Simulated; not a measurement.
# Te4K4Na4, a composed functional: a self-consistent calculation at fixed positions

Program: an electronic-structure code (development build), plane waves with its own PAW datasets. The cell is strained, with displaced atoms. It was generated, and needn't be a real material.

## Input

Lengths are in Å, energies in eV and positions fractional. Keys for the starting density, mixing and convergence are left out.

```yaml
crystal:
  lattice:
    - [8.498, -0.008981, -0.006448]
    - [-0.005411, 5.127188, -0.015306]
    - [-0.007011, -0.027622, 9.197851]
  atoms:
    - { symbol: Te, position: [0.260899, 0.250246, 0.891245] }
    - { symbol: Te, position: [0.211518, 0.743976, 0.393114] }
    - { symbol: Te, position: [0.762273, 0.247227, 0.639799] }
    - { symbol: Te, position: [0.700912, 0.681516, 0.120494] }
    - { symbol: K, position: [0.984254, 0.265829, 0.206098] }
    - { symbol: K, position: [0.480259, 0.735336, 0.661265] }
    - { symbol: K, position: [0.524742, 0.265487, 0.351056] }
    - { symbol: K, position: [0.947056, 0.728945, 0.822209] }
    - { symbol: Na, position: [0.159317, 0.196077, 0.552567] }
    - { symbol: Na, position: [0.336501, 0.745877, 0.079012] }
    - { symbol: Na, position: [0.651912, 0.178261, 0.955376] }
    - { symbol: Na, position: [0.851085, 0.786574, 0.448139] }
kpoints:
  mp_grid: { grid: [2, 4, 2], shift: [0.5, 0.0, 0.0] }
magnetization:
  spin_polarized: false
scf:
  occupations: { method: fermi_dirac }
  lower_state_search: "off"
hamiltonian:
  pseudopotentials: { kind: paw }
  xc: { exchange: b88, correlation: pbe }
basis:
  ecutwfc: 420
```

## Result

- Free energy: -40139.1081 eV per cell, -3344.9257 eV per atom (its zero depends on the PAW datasets)
- Energy extrapolated to zero smearing: -40139.1081 eV per cell
- Valence electrons: 136
- k-points at the start of the run: 8
- Spin: not polarised

Electrons near each atom are the smooth valence density's integral over a sphere (radii in Å: Te 1.40, K 1.40, Na 1.40). The spheres may overlap, only waves up to 11 Å⁻¹ are summed, and the values aren't ionic charges.

| Atom | Electrons |
|---|---|
| Te 1 | 14.14 |
| Te 2 | 14.22 |
| Te 3 | 14.21 |
| Te 4 | 14.21 |
| K 5 | 7.84 |
| K 6 | 7.84 |
| K 7 | 7.85 |
| K 8 | 7.84 |
| Na 9 | 8.30 |
| Na 10 | 8.25 |
| Na 11 | 8.28 |
| Na 12 | 8.26 |

Long-wave Fourier components of the smooth valence density, as the integral over the cell of the density times exp(-iG·r), in electrons:

| h k l | d, Å | Re | Im |
|---|---|---|---|
| 0 0 1 | 9.198 | -2.53 | -0.38 |
| 1 0 0 | 8.498 | -0.84 | 2.69 |
| 1 0 -1 | 6.247 | -8.82 | 1.67 |
| 1 0 1 | 6.237 | -12.4 | 2.65 |
| 0 1 0 | 5.127 | -1.23 | -0.21 |
| 0 0 2 | 4.599 | 11.7 | -0.61 |
| 0 1 -1 | 4.490 | -24.7 | -7.02 |
| 0 1 1 | 4.467 | 15.7 | 3.30 |
| 1 -1 0 | 4.394 | 0.08 | -2.14 |
| 1 1 0 | 4.386 | 3.54 | -2.88 |
| 2 0 0 | 4.249 | -32.3 | -4.41 |
| 1 0 -2 | 4.047 | -30.2 | -13.7 |
| 1 0 2 | 4.042 | 23.5 | 0.09 |
| 1 -1 1 | 3.972 | 7.96 | 3.38 |

This state isn't known to be the ground state.
